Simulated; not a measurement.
# SbSnCu2S4, PBE: a self-consistent calculation at fixed positions

Program: an electronic-structure code (development build), plane waves with its own PAW datasets. The cell is a known structure type with other elements put in, at an estimated volume. It was generated, and needn't be a real material.

## Input

Lengths are in Å, energies in eV and positions fractional. Keys for the starting density, mixing and convergence are left out.

```yaml
crystal:
  lattice:
    - [0.0, 5.597575, 0.0]
    - [5.597575, 0.0, 0.0]
    - [2.798788, 2.798788, -5.447298]
  atoms:
    - { symbol: Sb, position: [0.0, 0.0, 0.0] }
    - { symbol: Sn, position: [0.5, 0.5, 0.0] }
    - { symbol: Cu, position: [0.25, 0.75, 0.5] }
    - { symbol: Cu, position: [0.75, 0.25, 0.5] }
    - { symbol: S, position: [0.60342, 0.60342, 0.27356] }
    - { symbol: S, position: [0.39658, 0.87698, 0.72644] }
    - { symbol: S, position: [0.12302, 0.12302, 0.27356] }
    - { symbol: S, position: [0.87698, 0.39658, 0.72644] }
kpoints:
  mp_grid: { grid: [4, 4, 4], shift: [0.0, 0.0, 0.0] }
magnetization:
  spin_polarized: false
scf:
  occupations: { method: fermi_dirac }
  lower_state_search: "off"
hamiltonian:
  pseudopotentials: { kind: paw }
  xc: pbe
basis:
  ecutwfc: 420
```

## Result

- Free energy: -29367.7126 eV per cell, -3670.9641 eV per atom (its zero depends on the PAW datasets)
- Energy extrapolated to zero smearing: -29367.6652 eV per cell
- Valence electrons: 91
- k-points at the start of the run: 13
- Spin: not polarised

Electrons near each atom are the smooth valence density's integral over a sphere (radii in Å: Sb 1.40, Sn 1.40, Cu 1.40, S 1.32). The spheres may overlap, only waves up to 11 Å⁻¹ are summed, and the values aren't ionic charges.

| Atom | Electrons |
|---|---|
| Sb 1 | 13.05 |
| Sn 2 | 12.42 |
| Cu 3 | 18.66 |
| Cu 4 | 18.66 |
| S 5 | 5.46 |
| S 6 | 5.46 |
| S 7 | 5.46 |
| S 8 | 5.46 |

Long-wave Fourier components of the smooth valence density, as its integral over the cell times exp(-iG·r), in electrons:

| h k l | d, Å | Re | Im |
|---|---|---|---|
| 0 0 1 | 5.447 | -13.7 | 0.00 |
| 0 1 0 | 4.979 | 0.14 | 0.00 |
| 1 0 0 | 4.979 | 0.14 | 0.00 |
| 0 1 1 | 4.979 | 0.14 | 0.00 |
| 1 0 1 | 4.979 | 0.14 | 0.00 |
| 1 1 1 | 3.958 | -11.7 | 0.00 |
| 1 -1 0 | 3.958 | -11.7 | 0.00 |
| 1 1 2 | 3.202 | 47.8 | 11.6 |
| 1 1 0 | 3.202 | 47.8 | -11.6 |
| 1 -1 1 | 3.202 | 47.8 | -11.6 |
| 1 -1 -1 | 3.202 | 47.8 | 11.6 |
| 0 1 2 | 3.046 | 1.30 | 0.00 |
| 0 1 -1 | 3.046 | 1.30 | 0.00 |
| 1 0 2 | 3.046 | 1.30 | 0.00 |

This state isn't known to be the ground state.
